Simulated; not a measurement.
# ClAg, a composed functional: a self-consistent calculation at fixed positions

Program: an electronic-structure code (development build), plane waves with its own PAW datasets. The cell is a known structure type with other elements put in, at an estimated volume. It was generated, and needn't be a real material.

## Input

Lengths are in Å, energies in eV and positions fractional. Keys for the starting density, mixing and convergence are left out.

```yaml
crystal:
  lattice:
    - [0.0, 2.751528, 2.751528]
    - [2.751528, 0.0, 2.751528]
    - [2.751528, 2.751528, 0.0]
  atoms:
    - { symbol: Cl, position: [0.5, 0.5, 0.5] }
    - { symbol: Ag, position: [0.0, 0.0, 0.0] }
kpoints:
  mp_grid: { grid: [3, 3, 3], shift: [0, 0, 0] }
magnetization:
  spin_polarized: false
scf:
  occupations: { method: fermi_dirac }
hamiltonian:
  pseudopotentials: { kind: paw }
  xc:
    exchange: pbe
    correlation: pbe
    exx: { coeff: 0.246, omega: 0.301 }
basis:
  ecutwfc: 420
```

## Result

The hybrid ran on the mesh above. Its free energy and density were then corrected to a 6×6×6 mesh, by adding the change that a PBE run showed between the two meshes.

- Free energy: -8674.9271 eV per cell, -4337.4635 eV per atom (its zero depends on the PAW datasets)
- Valence electrons: 26
- k-points at the start of the run: 4
- Spin: not polarised

Electrons near each atom are the smooth valence density's integral over a sphere (radii in Å: Cl 1.28, Ag 1.40). The spheres may overlap, only waves up to 11 Å⁻¹ are summed, and the values aren't ionic charges.

| Atom | Electrons |
|---|---|
| Cl 1 | 6.24 |
| Ag 2 | 17.89 |

Long-wave Fourier components of the smooth valence density, as its integral over the cell times exp(-iG·r), in electrons:

| h k l | d, Å | Re | Im |
|---|---|---|---|
| 0 1 0 | 3.177 | 9.41 | 0.00 |
| 1 0 0 | 3.177 | 9.41 | 0.00 |
| 1 1 1 | 3.177 | 9.41 | 0.00 |
| 0 0 1 | 3.177 | 9.41 | 0.00 |
| 0 1 1 | 2.752 | 15.0 | 0.00 |
| 1 0 1 | 2.752 | 15.0 | 0.00 |
| 1 1 0 | 2.752 | 15.0 | 0.00 |
| 1 2 1 | 1.946 | 9.41 | 0.00 |
| 2 1 1 | 1.946 | 9.41 | 0.00 |
| 0 1 -1 | 1.946 | 9.41 | 0.00 |
| 1 0 -1 | 1.946 | 9.41 | 0.00 |
| 1 1 2 | 1.946 | 9.41 | 0.00 |
| 1 -1 0 | 1.946 | 9.41 | 0.00 |
| 1 2 2 | 1.659 | 5.75 | 0.00 |

This state isn't known to be the ground state.
